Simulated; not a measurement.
# Br8Ta2, a composed functional: a self-consistent calculation at fixed positions

Program: an electronic-structure code (development build), plane waves with its own PAW datasets. The cell is a known structure type with other elements put in, at an estimated volume, with no exact symmetry. It was generated, and needn't be a real material.

## Input

Lengths are in Å, energies in eV and positions fractional. Keys for the starting density, mixing and convergence are left out.

```yaml
crystal:
  lattice:
    - [-0.169939, 7.19236977, 0.04926221]
    - [6.31027381, -3.7454051, -0.06648895]
    - [-0.61659927, 3.56562281, -6.63738363]
  atoms:
    - { symbol: Br, position: [0.176769, 0.192809, 0.839451] }
    - { symbol: Br, position: [0.844501, 0.796167, 0.156215] }
    - { symbol: Br, position: [0.299301, 0.784271, 0.189123] }
    - { symbol: Br, position: [0.704249, 0.219078, 0.814543] }
    - { symbol: Br, position: [0.272151, 0.713256, 0.685132] }
    - { symbol: Br, position: [0.250466, 0.266466, 0.29932] }
    - { symbol: Br, position: [0.742184, 0.274023, 0.299454] }
    - { symbol: Br, position: [0.767388, 0.762615, 0.690611] }
    - { symbol: Ta, position: [0.238344, 0.973895, 0.020222] }
    - { symbol: Ta, position: [0.702672, 0.974706, 0.015035] }
kpoints:
  mp_grid: { grid: [3, 3, 3], shift: [0.0, 0.0, 0.0] }
magnetization:
  spin_polarized: false
scf:
  occupations: { method: fermi_dirac }
  lower_state_search: "off"
hamiltonian:
  pseudopotentials: { kind: paw }
  xc: { exchange: r2scan, correlation: pbe }
basis:
  ecutwfc: 500
```

## Result

- Free energy: -42232.4941 eV per cell, -4223.2494 eV per atom (its zero depends on the PAW datasets)
- Energy extrapolated to zero smearing: -42232.4860 eV per cell
- Valence electrons: 82
- k-points at the start of the run: 14
- Spin: not polarised

Electrons near each atom are the smooth valence density's integral over a sphere (radii in Å: Br 1.40, Ta 1.40). The spheres may overlap, only waves up to 11 Å⁻¹ are summed, and the values aren't ionic charges.

| Atom | Electrons |
|---|---|
| Br 1 | 6.17 |
| Br 2 | 6.42 |
| Br 3 | 6.42 |
| Br 4 | 6.14 |
| Br 5 | 6.10 |
| Br 6 | 6.14 |
| Br 7 | 6.12 |
| Br 8 | 6.16 |
| Ta 9 | 11.25 |
| Ta 10 | 11.14 |

Long-wave Fourier components of the smooth valence density, as its integral over the cell times exp(-iG·r), in electrons:

| h k l | d, Å | Re | Im |
|---|---|---|---|
| 0 0 1 | 6.665 | 24.4 | -2.50 |
| 0 1 0 | 6.204 | 24.6 | 3.24 |
| 1 -1 1 | 5.794 | -4.16 | -0.35 |
| 1 -1 0 | 5.678 | -2.19 | 0.16 |
| 1 0 0 | 5.642 | -0.45 | -0.82 |
| 1 0 1 | 5.444 | -2.40 | -0.24 |
| 0 1 -1 | 4.716 | 23.0 | 3.57 |
| 0 1 1 | 4.384 | 18.9 | 0.89 |
| 1 -1 2 | 3.686 | -0.17 | 0.17 |
| 1 0 -1 | 3.673 | 1.22 | -0.13 |
| 1 -1 -1 | 3.598 | 1.78 | -1.47 |
| 2 -1 1 | 3.593 | -14.8 | -2.33 |
| 1 -2 1 | 3.585 | -1.51 | 2.93 |
| 1 0 2 | 3.512 | -1.47 | -0.17 |

This state isn't known to be the ground state.
